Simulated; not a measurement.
# Rb2F6Ge, r2SCAN: a self-consistent calculation at fixed positions

Program: an electronic-structure code (development build), plane waves with its own PAW datasets. The cell is a slab in vacuum. It was generated, and needn't be a real material.

## Input

Lengths are in Å, energies in eV and positions fractional. Keys for the starting density, mixing and convergence are left out.

```yaml
crystal:
  lattice:
    - [5.7656, 0.0, 0.0]
    - [-0.039793, 4.848905, 0.0]
    - [0.0, 0.0, 17.069312]
  atoms:
    - { symbol: Rb, position: [0.298287, 0.724818, 0.248061] }
    - { symbol: Rb, position: [0.215322, 0.329062, 0.040111] }
    - { symbol: F, position: [0.533901, 0.186243, 0.190866] }
    - { symbol: F, position: [0.978712, 0.230812, 0.179406] }
    - { symbol: F, position: [0.757897, 0.236992, 0.07055] }
    - { symbol: F, position: [0.968334, 0.782706, 0.101155] }
    - { symbol: F, position: [0.761351, 0.775941, 0.235705] }
    - { symbol: F, position: [0.585759, 0.776715, 0.101719] }
    - { symbol: Ge, position: [0.755864, 0.033635, 0.155566] }
kpoints:
  mp_grid: { grid: [3, 4, 1], shift: [0.0, 0.0, 0.0] }
magnetization:
  spin_polarized: false
scf:
  occupations: { method: fermi_dirac, width: 0.0513 }
  lower_state_search: "off"
hamiltonian:
  pseudopotentials: { kind: paw }
  xc: r2scan
basis:
  ecutwfc: 500
```

## Result

- Free energy: -15724.0590 eV per cell, -1747.1177 eV per atom (its zero depends on the PAW datasets)
- Energy extrapolated to zero smearing: -15724.0590 eV per cell
- Valence electrons: 74
- k-points at the start of the run: 7
- Spin: not polarised

Electrons near each atom are the smooth valence density's integral over a sphere (radii in Å: Rb 1.40, F 0.96, Ge 1.40). The spheres may overlap, only waves up to 11 Å⁻¹ are summed, and the values aren't ionic charges.

| Atom | Electrons |
|---|---|
| Rb 1 | 7.45 |
| Rb 2 | 7.45 |
| F 3 | 6.92 |
| F 4 | 6.88 |
| F 5 | 6.82 |
| F 6 | 6.74 |
| F 7 | 6.76 |
| F 8 | 6.77 |
| Ge 9 | 16.36 |

Long-wave Fourier components of the smooth valence density, as the integral over the cell of the density times exp(-iG·r), in electrons:

| h k l | d, Å | Re | Im |
|---|---|---|---|
| 0 0 1 | 17.069 | 40.0 | -53.4 |
| 0 0 2 | 8.535 | -13.6 | -46.0 |
| 1 0 0 | 5.765 | 1.64 | 19.3 |
| 0 0 3 | 5.690 | -24.0 | -8.59 |
| 1 0 1 | 5.462 | 19.2 | 11.7 |
| 1 0 -1 | 5.462 | -13.0 | 11.2 |
| 0 1 0 | 4.849 | 14.5 | -1.21 |
| 1 0 2 | 4.777 | 23.0 | -8.87 |
| 1 0 -2 | 4.777 | -16.0 | -3.28 |
| 0 1 1 | 4.664 | 9.81 | -19.5 |
| 0 1 -1 | 4.664 | 4.25 | 6.75 |
| 0 0 4 | 4.267 | -5.33 | 4.11 |
| 0 1 2 | 4.216 | -12.8 | -21.2 |
| 0 1 -2 | 4.216 | -2.72 | 5.87 |

This state isn't known to be the ground state.
